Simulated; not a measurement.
# Ba2FeSe2O6, r2SCAN: a self-consistent calculation at fixed positions

Program: an electronic-structure code (development build), plane waves with its own PAW datasets. The cell is a known structure type with other elements put in, at an estimated volume. It was generated, and needn't be a real material.

## Input

Lengths are in Å, energies in eV and positions fractional. Keys for the starting density, mixing and convergence are left out.

```yaml
crystal:
  lattice:
    - [2.838984, 4.917262, 0.0]
    - [-2.838984, 4.917262, 0.0]
    - [0.0, -3.278175, 6.292109]
  atoms:
    - { symbol: Ba, position: [0.19504, 0.19504, 0.58512] }
    - { symbol: Ba, position: [0.80496, 0.80496, 0.41488] }
    - { symbol: Fe, position: [0.0, 0.0, 0.0] }
    - { symbol: Se, position: [0.62803, 0.62803, 0.88409] }
    - { symbol: Se, position: [0.37197, 0.37197, 0.11591] }
    - { symbol: O, position: [0.74849, 0.27419, 0.77117] }
    - { symbol: O, position: [0.74849, 0.74849, 0.77117] }
    - { symbol: O, position: [0.27419, 0.74849, 0.77117] }
    - { symbol: O, position: [0.25151, 0.72581, 0.22883] }
    - { symbol: O, position: [0.72581, 0.25151, 0.22883] }
    - { symbol: O, position: [0.25151, 0.25151, 0.22883] }
kpoints:
  mp_grid: { grid: [4, 4, 3], shift: [0.0, 0.0, 0.0] }
magnetization:
  spin_polarized: false
scf:
  occupations: { method: fermi_dirac }
  lower_state_search: "off"
hamiltonian:
  pseudopotentials: { kind: paw }
  xc: r2scan
basis:
  ecutwfc: 500
```

## Result

- Free energy: -30779.8982 eV per cell, -2798.1726 eV per atom (its zero depends on the PAW datasets)
- Energy extrapolated to zero smearing: -30779.7655 eV per cell
- Valence electrons: 104
- k-points at the start of the run: 17
- Spin: not polarised

Electrons near each atom are the smooth valence density's integral over a sphere (radii in Å: Ba 1.40, Fe 1.40, Se 1.40, O 0.95). The spheres may overlap, only waves up to 11 Å⁻¹ are summed, and the values aren't ionic charges.

| Atom | Electrons |
|---|---|
| Ba 1 | 7.38 |
| Ba 2 | 7.38 |
| Fe 3 | 15.25 |
| Se 4 | 16.82 |
| Se 5 | 16.82 |
| O 6 | 5.77 |
| O 7 | 5.77 |
| O 8 | 5.77 |
| O 9 | 5.77 |
| O 10 | 5.77 |
| O 11 | 5.77 |

Long-wave Fourier components of the smooth valence density, as its integral over the cell times exp(-iG·r), in electrons:

| h k l | d, Å | Re | Im |
|---|---|---|---|
| 0 0 1 | 6.292 | 27.7 | 0.00 |
| 0 1 0 | 4.758 | -2.20 | 0.00 |
| 1 0 0 | 4.758 | -2.20 | 0.00 |
| 1 1 -1 | 4.758 | -2.20 | 0.00 |
| 0 1 -1 | 4.361 | 14.0 | 0.00 |
| 1 0 -1 | 4.361 | 14.0 | 0.00 |
| 1 1 0 | 4.361 | 14.0 | 0.00 |
| 0 1 1 | 3.405 | -18.8 | 0.00 |
| 1 0 1 | 3.405 | -18.8 | 0.00 |
| 1 1 -2 | 3.405 | -18.8 | 0.00 |
| 0 0 2 | 3.146 | -8.61 | 0.00 |
| 0 1 -2 | 2.994 | 35.2 | 0.00 |
| 1 0 -2 | 2.994 | 35.2 | 0.00 |
| 1 1 1 | 2.994 | 35.2 | 0.00 |

This state isn't known to be the ground state.
